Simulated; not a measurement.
# La2COF2, r2SCAN: a self-consistent calculation at fixed positions

Program: an electronic-structure code (development build), plane waves with its own PAW datasets. The cell is a crystal's, with a point defect. It was generated, and needn't be a real material.

## Input

Lengths are in Å, energies in eV and positions fractional. Keys for the starting density, mixing and convergence are left out.

```yaml
crystal:
  lattice:
    - [4.149471, 0.012125, 0.003249]
    - [0.012125, 4.13455, -0.002206]
    - [0.004648, -0.003155, 5.886434]
  atoms:
    - { symbol: La, position: [0.971998, 0.549589, 0.749221] }
    - { symbol: La, position: [0.529366, 0.978432, 0.184223] }
    - { symbol: C, position: [0.017769, 0.967627, 0.434069] }
    - { symbol: O, position: [0.47795, 0.455399, 0.438265] }
    - { symbol: F, position: [0.020128, 0.068556, 0.934945] }
    - { symbol: F, position: [0.516486, 0.557268, 0.012564] }
kpoints:
  mp_grid: { grid: [4, 4, 3], shift: [0.0, 0.0, 0.0] }
magnetization:
  spin_polarized: false
scf:
  occupations: { method: fermi_dirac }
  lower_state_search: "off"
hamiltonian:
  pseudopotentials: { kind: paw }
  xc: r2scan
total_charge: 1
basis:
  ecutwfc: 500
```

## Result

- Free energy: -14982.1066 eV per cell, -2497.0178 eV per atom (its zero depends on the PAW datasets)
- Energy extrapolated to zero smearing: -14982.0264 eV per cell
- Valence electrons: 45
- k-points at the start of the run: 26
- Spin: not polarised

Electrons near each atom are the smooth valence density's integral over a sphere (radii in Å: La 1.40, C 1.06, O 0.95, F 0.96). The spheres may overlap, only waves up to 11 Å⁻¹ are summed, and the values aren't ionic charges.

| Atom | Electrons |
|---|---|
| La 1 | 8.07 |
| La 2 | 8.33 |
| C 3 | 3.27 |
| O 4 | 5.45 |
| F 5 | 6.78 |
| F 6 | 6.84 |

Long-wave Fourier components of the smooth valence density, as its integral over the cell times exp(-iG·r), in electrons:

| h k l | d, Å | Re | Im |
|---|---|---|---|
| 0 0 1 | 5.886 | 7.17 | -0.94 |
| 1 0 0 | 4.149 | -2.20 | 0.98 |
| 0 1 0 | 4.135 | -1.86 | 1.43 |
| 1 0 1 | 3.394 | -0.37 | 13.9 |
| 1 0 -1 | 3.389 | -0.23 | -11.5 |
| 0 1 -1 | 3.385 | 3.41 | 6.54 |
| 0 1 1 | 3.382 | 3.32 | -4.94 |
| 0 0 2 | 2.943 | 7.17 | 4.80 |
| 1 1 0 | 2.937 | 8.16 | -2.54 |
| 1 -1 0 | 2.920 | 10.0 | 1.06 |
| 1 1 1 | 2.629 | 3.34 | -7.48 |
| 1 1 -1 | 2.628 | 0.72 | -5.42 |
| 1 -1 1 | 2.618 | 4.19 | 3.48 |
| 1 -1 -1 | 2.614 | 1.36 | 4.90 |

This state isn't known to be the ground state.
